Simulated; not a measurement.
# LaF2Si2, r2SCAN: a self-consistent calculation at fixed positions

Program: an electronic-structure code (development build), plane waves with its own PAW datasets. The cell is a known structure type with other elements put in, then strained and with its atoms displaced. It was generated, and needn't be a real material.

## Input

Lengths are in Å, energies in eV and positions fractional. Keys for the starting density, mixing and convergence are left out.

```yaml
crystal:
  lattice:
    - [-0.004636, 4.120515, -0.072625]
    - [4.131608, -0.004636, -0.009158]
    - [2.074285, 2.143572, -4.86151]
  atoms:
    - { symbol: La, position: [0.026076, 0.042318, 0.02744] }
    - { symbol: F, position: [0.745926, 0.220481, 0.559145] }
    - { symbol: F, position: [0.220548, 0.722357, 0.502792] }
    - { symbol: Si, position: [0.364598, 0.374809, 0.243557] }
    - { symbol: Si, position: [0.645541, 0.670539, 0.721497] }
kpoints:
  mp_grid: { grid: [5, 5, 4], shift: [0.0, 0.5, 0.5] }
magnetization:
  spin_polarized: false
scf:
  occupations: { method: fermi_dirac, width: 0.022 }
  lower_state_search: "off"
hamiltonian:
  pseudopotentials: { kind: paw }
  xc: r2scan
basis:
  ecutwfc: 500
```

## Result

- Free energy: -9160.6102 eV per cell, -1832.1220 eV per atom (its zero depends on the PAW datasets)
- Energy extrapolated to zero smearing: -9160.6077 eV per cell
- Valence electrons: 33
- k-points at the start of the run: 50
- Spin: not polarised

Electrons near each atom are the smooth valence density's integral over a sphere (radii in Å: La 1.40, F 0.96, Si 1.40). The spheres may overlap, only waves up to 11 Å⁻¹ are summed, and the values aren't ionic charges.

| Atom | Electrons |
|---|---|
| La 1 | 8.25 |
| F 2 | 6.70 |
| F 3 | 6.68 |
| Si 4 | 3.18 |
| Si 5 | 3.15 |

Long-wave Fourier components of the smooth valence density, as its integral over the cell times exp(-iG·r), in electrons:

| h k l | d, Å | Re | Im |
|---|---|---|---|
| 0 0 1 | 4.818 | -5.36 | 0.99 |
| 1 0 1 | 3.837 | -0.34 | -1.81 |
| 0 1 1 | 3.804 | 4.26 | -2.34 |
| 0 1 0 | 3.791 | 3.18 | -1.20 |
| 1 0 0 | 3.740 | 3.99 | -0.77 |
| 1 -1 0 | 2.920 | -5.09 | 1.35 |
| 1 1 1 | 2.913 | -5.44 | -3.03 |
| 1 0 2 | 2.578 | 7.24 | -2.40 |
| 0 1 2 | 2.542 | -0.28 | -0.74 |
| 0 1 -1 | 2.530 | 1.99 | -1.13 |
| 1 1 2 | 2.525 | 11.0 | -2.88 |
| 1 -1 1 | 2.522 | 11.8 | -2.73 |
| 1 0 -1 | 2.490 | 4.40 | 0.16 |
| 1 -1 -1 | 2.474 | 12.2 | 1.89 |

This state isn't known to be the ground state.
